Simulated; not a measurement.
# PbCs2Cl6, a composed functional: a self-consistent calculation at fixed positions

Program: an electronic-structure code (development build), plane waves with its own PAW datasets. The cell is strained, with displaced atoms. It was generated, and needn't be a real material.

## Input

Lengths are in Å, energies in eV and positions fractional. Keys for the starting density, mixing and convergence are left out.

```yaml
crystal:
  lattice:
    - [0.064587, 5.041678, 4.903447]
    - [5.105851, -0.176037, 5.14407]
    - [5.02805, 5.2045, -0.098235]
  atoms:
    - { symbol: Pb, position: [0.012049, 0.997964, 0.996417] }
    - { symbol: Cs, position: [0.236207, 0.253013, 0.269939] }
    - { symbol: Cs, position: [0.731206, 0.765136, 0.759647] }
    - { symbol: Cl, position: [0.758007, 0.247305, 0.249562] }
    - { symbol: Cl, position: [0.227959, 0.785348, 0.226641] }
    - { symbol: Cl, position: [0.242959, 0.75515, 0.759746] }
    - { symbol: Cl, position: [0.749861, 0.24651, 0.766984] }
    - { symbol: Cl, position: [0.24125, 0.233056, 0.771026] }
    - { symbol: Cl, position: [0.771472, 0.757797, 0.239083] }
kpoints:
  mp_grid: { grid: [3, 3, 3], shift: [0.5, 0.0, 0.0] }
magnetization:
  spin_polarized: false
scf:
  occupations: { method: fermi_dirac }
  lower_state_search: "off"
hamiltonian:
  pseudopotentials: { kind: paw }
  xc:
    exchange: { pbe: { weight: 1.0, kappa: 1.063, mu: 0.2236 } }
    correlation: pbe
basis:
  ecutwfc: 420
```

## Result

- Free energy: -29784.2041 eV per cell, -3309.3560 eV per atom (its zero depends on the PAW datasets)
- Energy extrapolated to zero smearing: -29784.2041 eV per cell
- Valence electrons: 74
- k-points at the start of the run: 14
- Spin: not polarised

Electrons near each atom are the smooth valence density's integral over a sphere (radii in Å: Pb 1.40, Cs 1.40, Cl 1.28). The spheres may overlap, only waves up to 11 Å⁻¹ are summed, and the values aren't ionic charges.

| Atom | Electrons |
|---|---|
| Pb 1 | 12.24 |
| Cs 2 | 6.71 |
| Cs 3 | 6.71 |
| Cl 4 | 6.23 |
| Cl 5 | 6.32 |
| Cl 6 | 6.26 |
| Cl 7 | 6.22 |
| Cl 8 | 6.29 |
| Cl 9 | 6.25 |

Long-wave Fourier components of the smooth valence density, as the integral over the cell of the density times exp(-iG·r), in electrons:

| h k l | d, Å | Re | Im |
|---|---|---|---|
| 0 1 0 | 6.082 | 14.7 | -0.05 |
| 0 0 1 | 5.957 | 14.1 | 0.25 |
| 1 1 1 | 5.814 | 13.3 | -0.49 |
| 1 0 0 | 5.713 | 13.5 | -0.77 |
| 1 0 1 | 5.202 | 10.3 | -2.85 |
| 1 1 0 | 5.063 | 10.2 | -1.54 |
| 0 1 1 | 5.033 | 10.1 | 1.62 |
| 0 1 -1 | 3.754 | 8.92 | 0.94 |
| 1 2 1 | 3.621 | 8.07 | -1.52 |
| 1 -1 0 | 3.619 | 8.19 | -1.58 |
| 1 1 2 | 3.615 | 8.13 | -1.43 |
| 1 0 -1 | 3.521 | 7.82 | 0.95 |
| 2 1 1 | 3.515 | 7.99 | -0.73 |
| 1 -1 1 | 3.188 | 5.82 | -1.13 |

This state isn't known to be the ground state.
